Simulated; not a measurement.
# Cu2S2, PBEsol +U: a self-consistent calculation at fixed positions

Program: an electronic-structure code (development build), plane waves with its own PAW datasets. The cell is a known structure type with other elements put in, at an estimated volume. It was generated, and needn't be a real material.

## Input

Lengths are in Å, energies in eV and positions fractional. Keys for the starting density, mixing and convergence are left out.

```yaml
crystal:
  lattice:
    - [3.446627, 0.0, 0.0]
    - [-1.723313, 2.984869, 0.0]
    - [0.0, 0.0, 5.707533]
  atoms:
    - { symbol: Cu, position: [0.0, 0.0, 0.0], spin: 1, spin_axis: [0.67431, -0.54227, -0.50124] }
    - { symbol: Cu, position: [0.0, 0.0, 0.5], spin: 1, spin_axis: [0.65854, 0.57052, 0.49075] }
    - { symbol: S, position: [0.33333, 0.66667, 0.25] }
    - { symbol: S, position: [0.66666, 0.33333, 0.75] }
kpoints:
  mp_grid: { grid: [6, 6, 3], shift: [0.0, 0.0, 0.0] }
magnetization:
  noncollinear: true
  spin_orbit: false
scf:
  occupations: { method: fermi_dirac }
hamiltonian:
  pseudopotentials: { kind: paw }
  xc: pbesol
  hubbard:
    projectors: all-electron-ortho-atomic
    sites: [{ species: Cu, l: d, u_eff: 2.9 }]
basis:
  ecutwfc: 420
```

## Result

- Free energy: -14946.7295 eV per cell, -3736.6824 eV per atom (its zero depends on the PAW datasets)
- Energy extrapolated to zero smearing: -14946.6812 eV per cell
- Valence electrons: 50
- k-points at the start of the run: 56
- Spin: spinor wavefunctions, with every site's spin moment under 0.01 μB

Electrons near each atom are the smooth valence density's integral over a sphere (radii in Å: Cu 1.40, S 1.32). The spheres may overlap, only waves up to 11 Å⁻¹ are summed, and the values aren't ionic charges.

| Atom | Electrons |
|---|---|
| Cu 1 | 18.60 |
| Cu 2 | 18.60 |
| S 3 | 5.35 |
| S 4 | 5.35 |

Eigenvalues of the Hubbard occupation matrices (spin and orbital together):

- Cu 1 3d: 0.93 0.93 0.93 0.93 0.99 0.99 0.99 0.99 0.99 0.99
- Cu 2 3d: 0.93 0.93 0.93 0.93 0.99 0.99 0.99 0.99 0.99 0.99

Long-wave Fourier components of the smooth valence density, as its integral over the cell times exp(-iG·r), in electrons:

| h k l | d, Å | Re | Im |
|---|---|---|---|
| 0 1 0 | 2.985 | 26.5 | 0.00 |
| 1 0 0 | 2.985 | 26.5 | 0.00 |
| 1 -1 0 | 2.985 | 26.5 | 0.00 |
| 0 0 2 | 2.854 | 23.7 | 0.00 |
| 0 1 1 | 2.645 | 3.46 | 0.00 |
| 0 1 -1 | 2.645 | -3.46 | 0.00 |
| 1 0 1 | 2.645 | -3.46 | 0.00 |
| 1 0 -1 | 2.645 | 3.46 | 0.00 |
| 1 -1 1 | 2.645 | 3.46 | 0.00 |
| 1 -1 -1 | 2.645 | -3.46 | 0.00 |
| 0 1 2 | 2.063 | 24.2 | 0.00 |
| 0 1 -2 | 2.063 | 24.2 | 0.00 |
| 1 0 2 | 2.063 | 24.2 | 0.00 |
| 1 0 -2 | 2.063 | 24.2 | 0.00 |

This state isn't known to be the ground state.
